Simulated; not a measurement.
# GdKS2, r2SCAN +U: a self-consistent calculation at fixed positions

Program: an electronic-structure code (development build), plane waves with its own PAW datasets. The cell is a known structure type with other elements put in, then strained and with its atoms displaced. It was generated, and needn't be a real material.

## Input

Lengths are in Å, energies in eV and positions fractional. Keys for the starting density, mixing and convergence are left out.

```yaml
crystal:
  lattice:
    - [1.94927, 3.51062, 0.080709]
    - [-2.039127, 3.5625, 0.058362]
    - [0.068849, -2.217952, 7.024489]
  atoms:
    - { symbol: Gd, position: [0.502201, 0.51806, 0.500477] }
    - { symbol: K, position: [0.995565, 0.998432, 0.993862] }
    - { symbol: S, position: [0.225232, 0.223467, 0.711339] }
    - { symbol: S, position: [0.75829, 0.765644, 0.30063] }
kpoints:
  mp_grid: { grid: [5, 5, 3], shift: [0.0, 0.5, 0.0] }
magnetization:
  spin_polarized: true
scf:
  occupations: { method: gaussian, width: 0.0594 }
hamiltonian:
  pseudopotentials: { kind: paw }
  xc: r2scan
  hubbard:
    projectors: all-electron-ortho-atomic
    sites: [{ species: Gd, l: f, u_eff: 6.07 }]
basis:
  ecutwfc: 500
```

## Result

- Free energy: -12708.5806 eV per cell, -3177.1452 eV per atom (its zero depends on the PAW datasets)
- Energy extrapolated to zero smearing: -12708.5806 eV per cell
- Valence electrons: 39
- k-points at the start of the run: 38
- Spin: collinear
- Total spin moment of the cell: about 7.0 μB

Electrons near each atom are the smooth valence density's integral over a sphere (radii in Å: Gd 1.40, K 1.40, S 1.32). The spheres may overlap, only waves up to 11 Å⁻¹ are summed, and the values aren't ionic charges. The spin moments are the program's own, from other spheres that don't overlap.

| Atom | Electrons | Spin moment, μB |
|---|---|---|
| Gd 1 | 15.68 | 6.98 |
| K 2 | 7.88 | 0.00 |
| S 3 | 5.46 | -0.05 |
| S 4 | 5.47 | -0.05 |

Eigenvalues of the Hubbard occupation matrices (spin up; spin down):

- Gd 1 4f: 1.00 1.00 1.00 1.00 1.00 1.00 1.00; 0.00 0.00 0.00 0.00 0.01 0.01 0.01

Long-wave Fourier components of the smooth valence density, as its integral over the cell times exp(-iG·r), in electrons:

| h k l | d, Å | Re | Im |
|---|---|---|---|
| 0 0 1 | 7.066 | -10.9 | 0.47 |
| 0 0 2 | 3.533 | 11.7 | 0.81 |
| 0 1 0 | 3.470 | -4.89 | 1.40 |
| 1 1 -1 | 3.463 | -5.47 | 1.48 |
| 1 0 0 | 3.406 | -5.09 | 0.35 |
| 1 1 0 | 3.393 | 10.5 | -1.81 |
| 0 1 -1 | 3.325 | 10.4 | -1.87 |
| 1 0 -1 | 3.240 | 10.4 | -0.72 |
| 0 1 1 | 2.940 | 19.9 | -0.95 |
| 1 0 1 | 2.922 | 19.9 | 0.22 |
| 1 1 -2 | 2.888 | 19.6 | -0.60 |
| 1 1 1 | 2.769 | -2.61 | 1.74 |
| 0 1 -2 | 2.692 | -3.00 | 0.93 |
| 1 0 -2 | 2.631 | -2.94 | 0.10 |

This state isn't known to be the ground state.
